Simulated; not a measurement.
# LaFeO2, PBE +U with spin-orbit coupling: a self-consistent calculation at fixed positions

Program: an electronic-structure code (development build), plane waves with its own PAW datasets. The cell is a known structure type with other elements put in, then strained and with its atoms displaced. It was generated, and needn't be a real material.

## Input

Lengths are in Å, energies in eV and positions fractional. Keys for the starting density, mixing and convergence are left out.

```yaml
crystal:
  lattice:
    - [3.986329, 0.025035, 0.010092]
    - [0.025035, 4.027071, 0.024912]
    - [0.008787, 0.021689, 3.463315]
  atoms:
    - { symbol: La, position: [0.475111, 0.485103, 0.41182] }
    - { symbol: Fe, position: [0.016303, 0.02453, 0.010672], spin: 4, spin_axis: [0.99998, 0.00628, 0.00253] }
    - { symbol: O, position: [0.491343, 0.004047, 0.08201] }
    - { symbol: O, position: [0.010534, 0.490852, 0.007273] }
kpoints:
  mp_grid: { grid: [5, 5, 5], shift: [0.5, 0.5, 0.0] }
magnetization:
  noncollinear: true
  spin_orbit: true
scf:
  occupations: { method: cold, width: 0.2469 }
hamiltonian:
  pseudopotentials: { kind: paw_fr }
  xc: pbe
  hubbard:
    projectors: all-electron-ortho-atomic
    sites: [{ species: Fe, l: d, u_eff: 4.96 }]
basis:
  ecutwfc: 420
```

## Result

- Free energy: -11871.6616 eV per cell, -2967.9154 eV per atom (its zero depends on the PAW datasets)
- Energy extrapolated to zero smearing: -11871.6587 eV per cell
- Valence electrons: 39
- k-points at the start of the run: 125
- Spin: spinor wavefunctions
- Total spin moment of the cell: about (2.3, -2.4, -0.1) μB

Electrons near each atom are the smooth valence density's integral over a sphere (radii in Å: La 1.40, Fe 1.40, O 0.95). The spheres may overlap, only waves up to 11 Å⁻¹ are summed, and the values aren't ionic charges. The spin moments are the program's own, under a smooth weight round each atom that overlaps its neighbours', so an atom can show some of a neighbour's spin and they needn't add up to the total.

| Atom | Electrons | Spin moment (x, y, z), μB |
|---|---|---|
| La 1 | 8.38 | -0.03, 0.03, 0.00 |
| Fe 2 | 15.96 | 2.19, -2.25, -0.04 |
| O 3 | 5.77 | 0.21, -0.22, 0.00 |
| O 4 | 5.75 | 0.22, -0.23, 0.00 |

Eigenvalues of the Hubbard occupation matrices (spin and orbital together):

- Fe 2 3d: 0.04 0.05 0.14 0.33 0.95 0.96 0.98 0.98 0.99 0.99

Long-wave Fourier components of the smooth valence density, as its integral over the cell times exp(-iG·r), in electrons:

| h k l | d, Å | Re | Im |
|---|---|---|---|
| 0 1 0 | 4.027 | 6.91 | -3.00 |
| 1 0 0 | 3.986 | 7.05 | -2.89 |
| 0 0 1 | 3.463 | 16.9 | -6.12 |
| 1 1 0 | 2.851 | 5.50 | -1.98 |
| 1 -1 0 | 2.815 | 6.11 | 1.00 |
| 0 1 1 | 2.642 | 12.2 | -2.54 |
| 1 0 1 | 2.621 | 13.0 | 1.67 |
| 0 1 -1 | 2.610 | 12.7 | -0.79 |
| 1 0 -1 | 2.608 | 13.9 | -3.88 |
| 1 1 1 | 2.214 | 0.73 | -2.58 |
| 1 -1 -1 | 2.190 | 1.11 | 0.35 |
| 1 1 -1 | 2.188 | 0.73 | -3.04 |
| 1 -1 1 | 2.179 | 1.10 | 0.77 |
| 0 2 0 | 2.013 | 15.7 | -2.15 |

This state isn't known to be the ground state.
